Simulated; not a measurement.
# Fe2F4SrRh, PBE +U: a self-consistent calculation at fixed positions

Program: an electronic-structure code (development build), plane waves with its own PAW datasets. The cell is a stack of two films. It was generated, and needn't be a real material.

## Input

Lengths are in Å, energies in eV and positions fractional. Keys for the starting density, mixing and convergence are left out.

```yaml
crystal:
  lattice:
    - [4.153944, -0.056894, -0.029535]
    - [-0.047426, 3.416051, 0.055605]
    - [-0.060387, 0.136386, 8.524731]
  atoms:
    - { symbol: Fe, position: [0.530691, 0.663088, 0.532274] }
    - { symbol: Fe, position: [0.018343, 0.163624, 0.236785] }
    - { symbol: F, position: [0.821059, 0.675727, 0.115335] }
    - { symbol: F, position: [0.326646, 0.161397, 0.052934] }
    - { symbol: F, position: [0.220851, 0.662423, 0.354592] }
    - { symbol: F, position: [0.73193, 0.174127, 0.413044] }
    - { symbol: Sr, position: [0.860083, 0.760451, 0.895137] }
    - { symbol: Rh, position: [0.366948, 0.252037, 0.699183] }
kpoints:
  mp_grid: { grid: [4, 5, 2], shift: [0.5, 0.5, 0.5] }
magnetization:
  spin_polarized: true
scf:
  occupations: { method: fermi_dirac }
hamiltonian:
  pseudopotentials: { kind: paw }
  xc: pbe
  hubbard:
    projectors: all-electron-ortho-atomic
    sites: [{ species: Rh, l: d, u_eff: 1.18 }]
basis:
  ecutwfc: 420
```

## Result

- Free energy: -22140.0267 eV per cell, -2767.5033 eV per atom (its zero depends on the PAW datasets)
- Energy extrapolated to zero smearing: -22139.9802 eV per cell
- Valence electrons: 87
- k-points at the start of the run: 20
- Spin: collinear
- Total spin moment of the cell: about 0.5 μB

Electrons near each atom are the smooth valence density's integral over a sphere (radii in Å: Fe 1.40, F 0.96, Sr 1.40, Rh 1.40). The spheres may overlap, only waves up to 11 Å⁻¹ are summed, and the values aren't ionic charges. The spin moments are the program's own, from other spheres that don't overlap.

| Atom | Electrons | Spin moment, μB |
|---|---|---|
| Fe 1 | 15.80 | 3.13 |
| Fe 2 | 15.37 | -3.29 |
| F 3 | 6.83 | -0.06 |
| F 4 | 6.68 | -0.05 |
| F 5 | 6.72 | -0.01 |
| F 6 | 6.73 | -0.03 |
| Sr 7 | 8.46 | 0.00 |
| Rh 8 | 16.43 | 0.68 |

Eigenvalues of the Hubbard occupation matrices (spin up; spin down):

- Rh 8 4d: 0.93 0.94 0.97 0.98 0.98; 0.70 0.72 0.76 0.84 0.88

Long-wave Fourier components of the smooth valence density, as its integral over the cell times exp(-iG·r), in electrons:

| h k l | d, Å | Re | Im |
|---|---|---|---|
| 0 0 1 | 8.521 | -10.1 | -7.03 |
| 0 0 2 | 4.260 | -3.16 | -7.84 |
| 1 0 0 | 4.152 | -4.64 | -3.85 |
| 1 0 -1 | 3.753 | 13.5 | 23.6 |
| 1 0 1 | 3.713 | 22.2 | -20.3 |
| 0 1 0 | 3.414 | 0.20 | -6.46 |
| 0 1 1 | 3.204 | 5.94 | -7.96 |
| 0 1 -1 | 3.135 | 8.52 | 3.01 |
| 1 0 -2 | 2.994 | -11.6 | 1.58 |
| 1 0 2 | 2.954 | -22.0 | 20.3 |
| 0 0 3 | 2.840 | 0.22 | -1.26 |
| 0 1 2 | 2.707 | -12.6 | 21.8 |
| 1 -1 0 | 2.673 | 20.3 | 2.61 |
| 0 1 -2 | 2.623 | -0.81 | 17.8 |

This state isn't known to be the ground state.
